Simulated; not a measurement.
# CoZr3C4, RPBE: a self-consistent calculation at fixed positions

Program: an electronic-structure code (development build), plane waves with its own PAW datasets. The cell is a known structure type with other elements put in, then strained and with its atoms displaced. It was generated, and needn't be a real material.

## Input

Lengths are in Å, energies in eV and positions fractional. Keys for the starting density, mixing and convergence are left out.

```yaml
crystal:
  lattice:
    - [-0.021299, 4.224861, 0.009617]
    - [3.330657, -0.016535, -0.073586]
    - [1.784645, 2.090977, -5.852943]
  atoms:
    - { symbol: Co, position: [0.015048, 0.502477, 0.002153] }
    - { symbol: Zr, position: [0.504547, 0.989748, 0.996524] }
    - { symbol: Zr, position: [0.80612, 0.792464, 0.388126] }
    - { symbol: Zr, position: [0.181694, 0.164995, 0.63121] }
    - { symbol: C, position: [0.446491, 0.596269, 0.740125] }
    - { symbol: C, position: [0.786745, 0.628194, 0.753828] }
    - { symbol: C, position: [0.536468, 0.386468, 0.244195] }
    - { symbol: C, position: [0.192769, 0.360964, 0.247143] }
kpoints:
  mp_grid: { grid: [5, 6, 3], shift: [0.0, 0.0, 0.5] }
magnetization:
  spin_polarized: false
scf:
  occupations: { method: fermi_dirac }
  lower_state_search: "off"
hamiltonian:
  pseudopotentials: { kind: paw }
  xc: rpbe
basis:
  ecutwfc: 420
```

## Result

- Free energy: -18713.4613 eV per cell, -2339.1827 eV per atom (its zero depends on the PAW datasets)
- Energy extrapolated to zero smearing: -18713.4113 eV per cell
- Valence electrons: 69
- k-points at the start of the run: 46
- Spin: not polarised

Electrons near each atom are the smooth valence density's integral over a sphere (radii in Å: Co 1.39, Zr 1.40, C 1.06). The spheres may overlap, only waves up to 11 Å⁻¹ are summed, and the values aren't ionic charges.

| Atom | Electrons |
|---|---|
| Co 1 | 17.83 |
| Zr 2 | 10.72 |
| Zr 3 | 10.63 |
| Zr 4 | 10.69 |
| C 5 | 4.38 |
| C 6 | 4.34 |
| C 7 | 4.30 |
| C 8 | 4.39 |

Long-wave Fourier components of the smooth valence density, as its integral over the cell times exp(-iG·r), in electrons:

| h k l | d, Å | Re | Im |
|---|---|---|---|
| 0 0 1 | 5.817 | 11.3 | 0.87 |
| 1 0 0 | 3.976 | 8.44 | -1.08 |
| 1 0 1 | 3.966 | 8.22 | -1.77 |
| 0 1 1 | 3.238 | -8.88 | 0.86 |
| 0 1 0 | 3.163 | -8.94 | 0.96 |
| 0 0 2 | 2.908 | 9.49 | -0.60 |
| 1 0 -1 | 2.863 | -0.54 | -1.47 |
| 1 0 2 | 2.851 | -0.87 | -0.19 |
| 1 -1 0 | 2.627 | -2.07 | 0.49 |
| 1 1 1 | 2.602 | -3.65 | 2.63 |
| 0 1 2 | 2.583 | -9.72 | 1.50 |
| 0 1 -1 | 2.472 | -9.82 | -1.30 |
| 1 -1 -1 | 2.429 | -22.3 | 1.20 |
| 1 1 2 | 2.404 | -21.9 | 0.44 |

This state isn't known to be the ground state.
